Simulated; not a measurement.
# TmOF, r2SCAN: a self-consistent calculation at fixed positions

Program: an electronic-structure code (development build), plane waves with its own PAW datasets. The system is an isolated atom, molecule or cluster in a periodic box.

## Input

Lengths are in Å, energies in eV and positions fractional. Keys for the starting density, mixing and convergence are left out.

```yaml
crystal:
  lattice:
    - [14.855994, 0.0, 0.0]
    - [0.0, 14.855994, 0.0]
    - [0.0, 0.0, 14.855994]
  atoms:
    - { symbol: Tm, position: [0.5, 0.5, 0.5], spin: 2 }
    - { symbol: O, position: [0.620616996, 0.5, 0.583675691] }
    - { symbol: F, position: [0.358015576, 0.5, 0.598498929] }
kpoints:
  mp_grid: { grid: [1, 1, 1], shift: [0.0, 0.0, 0.0] }
magnetization:
  spin_polarized: true
scf:
  occupations: { method: gaussian, width: 0.0192 }
hamiltonian:
  pseudopotentials: { kind: paw }
  xc: r2scan
basis:
  ecutwfc: 500
```

## Result

- Free energy: -14298.3560 eV per cell, -4766.1187 eV per atom (its zero depends on the PAW datasets)
- Energy extrapolated to zero smearing: -14298.3560 eV per cell
- Valence electrons: 36
- k-points at the start of the run: 1
- Spin: collinear
- Total spin moment of the cell: about 2.0 μB

Electrons near each atom are the smooth valence density's integral over a sphere (radii in Å: Tm 1.40, O 0.95, F 0.96). The spheres may overlap, only waves up to 11 Å⁻¹ are summed, and the values aren't ionic charges. The spin moments are the program's own, from other spheres that don't overlap.

| Atom | Electrons | Spin moment, μB |
|---|---|---|
| Tm 1 | 20.71 | 1.40 |
| O 2 | 5.41 | 0.55 |
| F 3 | 6.62 | 0.01 |

Long-wave Fourier components of the smooth valence density, as its integral over the cell times exp(-iG·r), in electrons:

| h k l | d, Å | Re | Im |
|---|---|---|---|
| 0 0 1 | 14.856 | -33.2 | 7.73 |
| 0 1 0 | 14.856 | -35.5 | 0.00 |
| 1 0 0 | 14.856 | -30.8 | -1.35 |
| 0 1 1 | 10.505 | 32.7 | -7.59 |
| 0 1 -1 | 10.505 | 32.7 | 7.59 |
| 1 0 1 | 10.505 | 30.0 | -4.25 |
| 1 0 -1 | 10.505 | 27.8 | 5.99 |
| 1 1 0 | 10.505 | 30.4 | 1.36 |
| 1 -1 0 | 10.505 | 30.4 | 1.36 |
| 1 1 1 | 8.577 | -29.6 | 4.15 |
| 1 1 -1 | 8.577 | -27.4 | -5.91 |
| 1 -1 1 | 8.577 | -29.6 | 4.15 |
| 1 -1 -1 | 8.577 | -27.4 | -5.91 |
| 0 0 2 | 7.428 | 26.0 | -12.3 |

This state isn't known to be the ground state.
